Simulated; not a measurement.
# Ge2Nb6, PBE with spin-orbit coupling: a self-consistent calculation at fixed positions

Program: an electronic-structure code (development build), plane waves with its own PAW datasets. The cell is a known structure type with other elements put in, at an estimated volume. It was generated, and needn't be a real material.

## Input

Lengths are in Å, energies in eV and positions fractional. Keys for the starting density, mixing and convergence are left out.

```yaml
crystal:
  lattice:
    - [5.66684588, 0.0, 0.0]
    - [-2.83342294, 4.90763355, 0.0]
    - [0.0, 0.0, 4.5332777]
  atoms:
    - { symbol: Ge, position: [0.3333, 0.6667, 0.25] }
    - { symbol: Ge, position: [0.6666, 0.3333, 0.75] }
    - { symbol: Nb, position: [0.833, 0.666, 0.25], spin: 1, spin_axis: [0.0, 0.0, 1.0] }
    - { symbol: Nb, position: [0.167, 0.833, 0.75], spin: 1, spin_axis: [0.0, 0.0, 1.0] }
    - { symbol: Nb, position: [0.334, 0.167, 0.25], spin: 1, spin_axis: [0.0, 0.0, 1.0] }
    - { symbol: Nb, position: [0.167, 0.334, 0.75], spin: 1, spin_axis: [0.0, 0.0, 1.0] }
    - { symbol: Nb, position: [0.833, 0.167, 0.25], spin: 1, spin_axis: [0.0, 0.0, 1.0] }
    - { symbol: Nb, position: [0.666, 0.833, 0.75], spin: 1, spin_axis: [0.0, 0.0, 1.0] }
kpoints:
  mp_grid: { grid: [4, 4, 4], shift: [0.0, 0.0, 0.5] }
magnetization:
  noncollinear: true
  spin_orbit: true
scf:
  occupations: { method: fermi_dirac }
hamiltonian:
  pseudopotentials: { kind: paw_fr }
  xc: pbe
basis:
  ecutwfc: 420
```

## Result

- Free energy: -35910.2366 eV per cell, -4488.7796 eV per atom (its zero depends on the PAW datasets)
- Energy extrapolated to zero smearing: -35910.0914 eV per cell
- Valence electrons: 106
- k-points at the start of the run: 20
- Spin: spinor wavefunctions, with every site's spin moment under 0.01 μB

Electrons near each atom are the smooth valence density's integral over a sphere (radii in Å: Ge 1.40, Nb 1.40). The spheres may overlap, only waves up to 11 Å⁻¹ are summed, and the values aren't ionic charges.

| Atom | Electrons |
|---|---|
| Ge 1 | 13.38 |
| Ge 2 | 13.38 |
| Nb 3 | 11.70 |
| Nb 4 | 11.70 |
| Nb 5 | 11.70 |
| Nb 6 | 11.70 |
| Nb 7 | 11.70 |
| Nb 8 | 11.70 |

Long-wave Fourier components of the smooth valence density, as the integral over the cell of the density times exp(-iG·r), in electrons:

| h k l | d, Å | Re | Im |
|---|---|---|---|
| 0 1 0 | 4.908 | -1.98 | 0.00 |
| 1 0 0 | 4.908 | -1.99 | 0.00 |
| 1 -1 0 | 4.908 | -1.99 | 0.00 |
| 0 1 1 | 3.330 | 4.52 | 0.00 |
| 0 1 -1 | 3.330 | -4.52 | 0.00 |
| 1 0 1 | 3.330 | -4.51 | -0.01 |
| 1 0 -1 | 3.330 | 4.51 | 0.01 |
| 1 -1 1 | 3.330 | 4.51 | 0.01 |
| 1 -1 -1 | 3.330 | -4.51 | -0.01 |
| 1 1 0 | 2.833 | 6.06 | 0.01 |
| 1 -2 0 | 2.833 | 6.06 | 0.01 |
| 2 -1 0 | 2.833 | 6.06 | 0.01 |
| 0 2 0 | 2.454 | -24.4 | 0.00 |
| 2 0 0 | 2.454 | -24.4 | -0.01 |

This state isn't known to be the ground state.
